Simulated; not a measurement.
# MgCl2H4O2, PBE: a self-consistent calculation at fixed positions

Program: an electronic-structure code (development build), plane waves with its own PAW datasets. The cell is a crystal's, with a point defect. It was generated, and needn't be a real material.

## Input

Lengths are in Å, energies in eV and positions fractional. Keys for the starting density, mixing and convergence are left out.

```yaml
crystal:
  lattice:
    - [3.816504, 4.368094, -0.05667]
    - [3.788066, -4.343456, 0.050752]
    - [0.56047, 0.047035, -3.65372]
  atoms:
    - { symbol: Mg, position: [0.004291, 0.995165, 0.998515] }
    - { symbol: Cl, position: [0.245628, 0.225754, 0.433875] }
    - { symbol: H, position: [0.761616, 0.753264, 0.574032] }
    - { symbol: O, position: [0.234194, 0.765479, 0.02631] }
    - { symbol: O, position: [0.757874, 0.221922, 0.021344] }
    - { symbol: H, position: [0.409728, 0.800103, 0.970597] }
    - { symbol: H, position: [0.189399, 0.578983, 0.027991] }
    - { symbol: H, position: [0.583218, 0.201518, 0.027297] }
    - { symbol: Cl, position: [0.796726, 0.413527, 0.972472] }
kpoints:
  mp_grid: { grid: [3, 3, 5], shift: [0.5, 0.5, 0.5] }
magnetization:
  spin_polarized: false
scf:
  occupations: { method: fermi_dirac }
  lower_state_search: "off"
hamiltonian:
  pseudopotentials: { kind: paw }
  xc: pbe
basis:
  ecutwfc: 420
```

## Result

- Free energy: -5265.0254 eV per cell, -585.0028 eV per atom (its zero depends on the PAW datasets)
- Energy extrapolated to zero smearing: -5265.0252 eV per cell
- Valence electrons: 40
- k-points at the start of the run: 23
- Spin: not polarised

Electrons near each atom are the smooth valence density's integral over a sphere (radii in Å: Mg 1.40, Cl 1.28, H 0.66, O 0.95). The spheres may overlap, only waves up to 11 Å⁻¹ are summed, and the values aren't ionic charges.

| Atom | Electrons |
|---|---|
| Mg 1 | 9.07 |
| Cl 2 | 6.23 |
| H 3 | 0.55 |
| O 4 | 5.92 |
| O 5 | 7.00 |
| H 6 | 0.95 |
| H 7 | 0.80 |
| H 8 | 0.96 |
| Cl 9 | 9.54 |

Long-wave Fourier components of the smooth valence density, as its integral over the cell times exp(-iG·r), in electrons:

| h k l | d, Å | Re | Im |
|---|---|---|---|
| 1 0 0 | 5.698 | 10.4 | -0.43 |
| 0 1 0 | 5.683 | 5.84 | -6.60 |
| 1 -1 0 | 4.355 | -1.32 | -4.02 |
| 1 1 0 | 3.758 | 13.6 | -3.89 |
| 0 0 1 | 3.652 | 18.2 | -2.17 |
| 1 0 1 | 3.277 | 5.47 | 5.90 |
| 0 1 1 | 3.221 | 3.01 | 0.66 |
| 0 1 -1 | 2.943 | 6.04 | 1.99 |
| 1 0 -1 | 2.906 | 10.1 | 4.74 |
| 2 0 0 | 2.849 | -8.32 | 0.54 |
| 1 1 1 | 2.845 | 20.5 | -1.70 |
| 0 2 0 | 2.841 | -3.68 | 1.33 |
| 1 -1 1 | 2.833 | -8.21 | -1.74 |
| 1 -1 -1 | 2.765 | -8.12 | -1.63 |

This state isn't known to be the ground state.
